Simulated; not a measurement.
# Ir2SnNb, PBE: a self-consistent calculation at fixed positions

Program: an electronic-structure code (development build), plane waves with its own PAW datasets. The cell is a known structure type with other elements put in, then strained and with its atoms displaced. It was generated, and needn't be a real material.

## Input

Lengths are in Å, energies in eV and positions fractional. Keys for the starting density, mixing and convergence are left out.

```yaml
crystal:
  lattice:
    - [-0.015375, 3.205715, 3.087827]
    - [3.133094, 0.047981, 3.02447]
    - [3.148054, 3.157319, 0.033021]
  atoms:
    - { symbol: Ir, position: [0.288797, 0.294126, 0.189646] }
    - { symbol: Ir, position: [0.780157, 0.79585, 0.710665] }
    - { symbol: Sn, position: [0.017948, 0.936048, 0.998783] }
    - { symbol: Nb, position: [0.514549, 0.632496, 0.486449] }
kpoints:
  mp_grid: { grid: [5, 5, 5], shift: [0.5, 0.0, 0.0] }
magnetization:
  spin_polarized: false
scf:
  occupations: { method: fermi_dirac }
  lower_state_search: "off"
hamiltonian:
  pseudopotentials: { kind: paw }
  xc: pbe
basis:
  ecutwfc: 420
```

## Result

- Free energy: -34443.3319 eV per cell, -8610.8330 eV per atom (its zero depends on the PAW datasets)
- Energy extrapolated to zero smearing: -34443.2779 eV per cell
- Valence electrons: 61
- k-points at the start of the run: 63
- Spin: not polarised

Electrons near each atom are the smooth valence density's integral over a sphere (radii in Å: Ir 1.40, Sn 1.40, Nb 1.40). The spheres may overlap, only waves up to 11 Å⁻¹ are summed, and the values aren't ionic charges.

| Atom | Electrons |
|---|---|
| Ir 1 | 16.55 |
| Ir 2 | 16.45 |
| Sn 3 | 13.14 |
| Nb 4 | 12.13 |

Long-wave Fourier components of the smooth valence density, as its integral over the cell times exp(-iG·r), in electrons:

| h k l | d, Å | Re | Im |
|---|---|---|---|
| 1 0 0 | 3.645 | 0.56 | -0.17 |
| 1 1 1 | 3.621 | 2.52 | 9.08 |
| 0 0 1 | 3.569 | 2.70 | -0.14 |
| 0 1 0 | 3.546 | 3.23 | 9.59 |
| 1 0 1 | 3.156 | -5.16 | -3.00 |
| 0 1 1 | 3.148 | -7.88 | -2.21 |
| 1 1 0 | 3.038 | -5.81 | 6.57 |
| 1 1 2 | 2.229 | 22.4 | 0.45 |
| 1 -1 0 | 2.229 | 22.1 | 1.01 |
| 2 1 1 | 2.224 | 21.1 | -7.90 |
| 1 0 -1 | 2.197 | 21.6 | -8.23 |
| 1 2 1 | 2.176 | 15.7 | -6.47 |
| 0 1 -1 | 2.156 | 18.6 | -8.47 |
| 2 0 1 | 1.915 | 1.27 | -0.67 |

This state isn't known to be the ground state.
